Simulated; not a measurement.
# K2F2, a composed functional: a self-consistent calculation at fixed positions

Program: an electronic-structure code (development build), plane waves with its own PAW datasets. The cell is strained, with displaced atoms. It was generated, and needn't be a real material.

## Input

Lengths are in Å, energies in eV and positions fractional. Keys for the starting density, mixing and convergence are left out.

```yaml
crystal:
  lattice:
    - [-2.716379, 5.444747, 2.79999]
    - [2.66263, 0.038319, 2.669603]
    - [2.666876, 2.680586, 0.034073]
  atoms:
    - { symbol: K, position: [0.025547, 0.014711, 0.013595] }
    - { symbol: K, position: [0.48551, 0.497952, 0.009004] }
    - { symbol: F, position: [0.259455, 0.779332, 0.507314] }
    - { symbol: F, position: [0.755148, 0.211521, 0.521983] }
kpoints:
  mp_grid: { grid: [2, 3, 4], shift: [0, 0, 0] }
magnetization:
  spin_polarized: false
scf:
  occupations: { method: fermi_dirac }
hamiltonian:
  pseudopotentials: { kind: paw }
  xc:
    exchange: pbe
    correlation: pbe
    exx: { coeff: 0.474, omega: 0.162 }
basis:
  ecutwfc: 420
```

## Result

The hybrid ran on the mesh above. Its free energy and density were then corrected to a 3×6×6 mesh, by adding the change that a PBE run showed between the two meshes.

- Free energy: -4700.3176 eV per cell, -1175.0794 eV per atom (its zero depends on the PAW datasets)
- Valence electrons: 32
- k-points at the start of the run: 14
- Spin: not polarised

Electrons near each atom are the smooth valence density's integral over a sphere (radii in Å: K 1.40, F 0.96). The spheres may overlap, only waves up to 11 Å⁻¹ are summed, and the values aren't ionic charges.

| Atom | Electrons |
|---|---|
| K 1 | 7.86 |
| K 2 | 7.86 |
| F 3 | 6.78 |
| F 4 | 6.75 |

Long-wave Fourier components of the smooth valence density, as its integral over the cell times exp(-iG·r), in electrons:

| h k l | d, Å | Re | Im |
|---|---|---|---|
| 1 0 0 | 6.318 | -0.26 | -1.84 |
| 0 1 1 | 3.225 | -2.03 | -0.59 |
| 1 0 1 | 3.207 | -0.54 | -1.44 |
| 0 1 0 | 3.197 | 2.46 | -0.49 |
| 2 0 0 | 3.159 | -1.30 | 0.35 |
| 1 1 1 | 3.117 | -1.07 | -0.26 |
| 0 0 1 | 3.065 | -1.02 | 0.31 |
| 1 -1 0 | 3.059 | -0.83 | 0.88 |
| 2 0 1 | 2.691 | 19.1 | -3.17 |
| 1 1 0 | 2.684 | 19.2 | -0.85 |
| 1 -1 -1 | 2.678 | 19.5 | 0.87 |
| 2 1 1 | 2.502 | 1.42 | -2.88 |
| 1 0 -1 | 2.456 | 0.61 | -0.89 |
| 2 -1 0 | 2.454 | -1.85 | -1.40 |

This state isn't known to be the ground state.
